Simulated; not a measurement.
# Br2CdSnTe4, r2SCAN with spin-orbit coupling: a self-consistent calculation at fixed positions

Program: an electronic-structure code (development build), plane waves with its own PAW datasets. The cell is a known structure type with other elements put in, then strained and with its atoms displaced. It was generated, and needn't be a real material.

## Input

Lengths are in Å, energies in eV and positions fractional. Keys for the starting density, mixing and convergence are left out.

```yaml
crystal:
  lattice:
    - [-4.648693, 4.578641, 3.833089]
    - [4.389452, -4.567427, 3.512766]
    - [4.362876, 4.281611, -3.819808]
  atoms:
    - { symbol: Br, position: [0.484829, 0.992734, 0.501996] }
    - { symbol: Br, position: [0.961905, 0.491179, 0.4946] }
    - { symbol: Cd, position: [0.519348, 0.528101, 0.000835] }
    - { symbol: Sn, position: [0.020247, 0.022558, 0.023012] }
    - { symbol: Te, position: [0.950868, 0.921342, 0.330043] }
    - { symbol: Te, position: [0.036622, 0.396874, 0.002807] }
    - { symbol: Te, position: [0.594114, 0.590223, 0.65746] }
    - { symbol: Te, position: [0.396975, 0.042922, 0.022659] }
kpoints:
  mp_grid: { grid: [3, 4, 3], shift: [0.0, 0.5, 0.5] }
magnetization:
  noncollinear: true
  spin_orbit: true
scf:
  occupations: { method: fermi_dirac }
hamiltonian:
  pseudopotentials: { kind: paw_fr }
  xc: r2scan
basis:
  ecutwfc: 500
```

## Result

- Free energy: -47800.4656 eV per cell, -5975.0582 eV per atom (its zero depends on the PAW datasets)
- Energy extrapolated to zero smearing: -47800.3357 eV per cell
- Valence electrons: 112
- k-points at the start of the run: 18
- Spin: spinor wavefunctions, with every site's spin moment under 0.01 μB

Electrons near each atom are the smooth valence density's integral over a sphere (radii in Å: Br 1.40, Cd 1.40, Sn 1.40, Te 1.40). The spheres may overlap, only waves up to 11 Å⁻¹ are summed, and the values aren't ionic charges.

| Atom | Electrons |
|---|---|
| Br 1 | 5.88 |
| Br 2 | 5.89 |
| Cd 3 | 18.66 |
| Sn 4 | 12.32 |
| Te 5 | 14.12 |
| Te 6 | 13.95 |
| Te 7 | 14.01 |
| Te 8 | 13.92 |

Long-wave Fourier components of the smooth valence density, as its integral over the cell times exp(-iG·r), in electrons:

| h k l | d, Å | Re | Im |
|---|---|---|---|
| 1 -1 0 | 6.422 | 28.7 | -3.42 |
| 0 0 1 | 6.019 | 31.1 | -4.65 |
| 1 0 -1 | 5.817 | 0.56 | 3.87 |
| 0 1 -1 | 5.646 | -2.02 | 5.64 |
| 1 0 0 | 5.644 | -2.02 | 1.90 |
| 0 1 0 | 5.428 | -3.13 | 3.31 |
| 1 -1 1 | 4.423 | 5.66 | 2.51 |
| 1 -1 -1 | 4.361 | 11.4 | 3.75 |
| 1 1 -1 | 3.666 | -9.30 | -9.19 |
| 2 -1 -1 | 3.622 | -8.51 | 35.1 |
| 2 -1 0 | 3.596 | -8.16 | 27.0 |
| 1 -2 1 | 3.499 | -10.4 | -32.1 |
| 1 0 -2 | 3.473 | -6.13 | -27.7 |
| 0 1 -2 | 3.450 | -5.49 | -23.2 |

A later search on this cell and these settings reached a state 2.9 meV per atom lower, so the state above isn't the ground state.
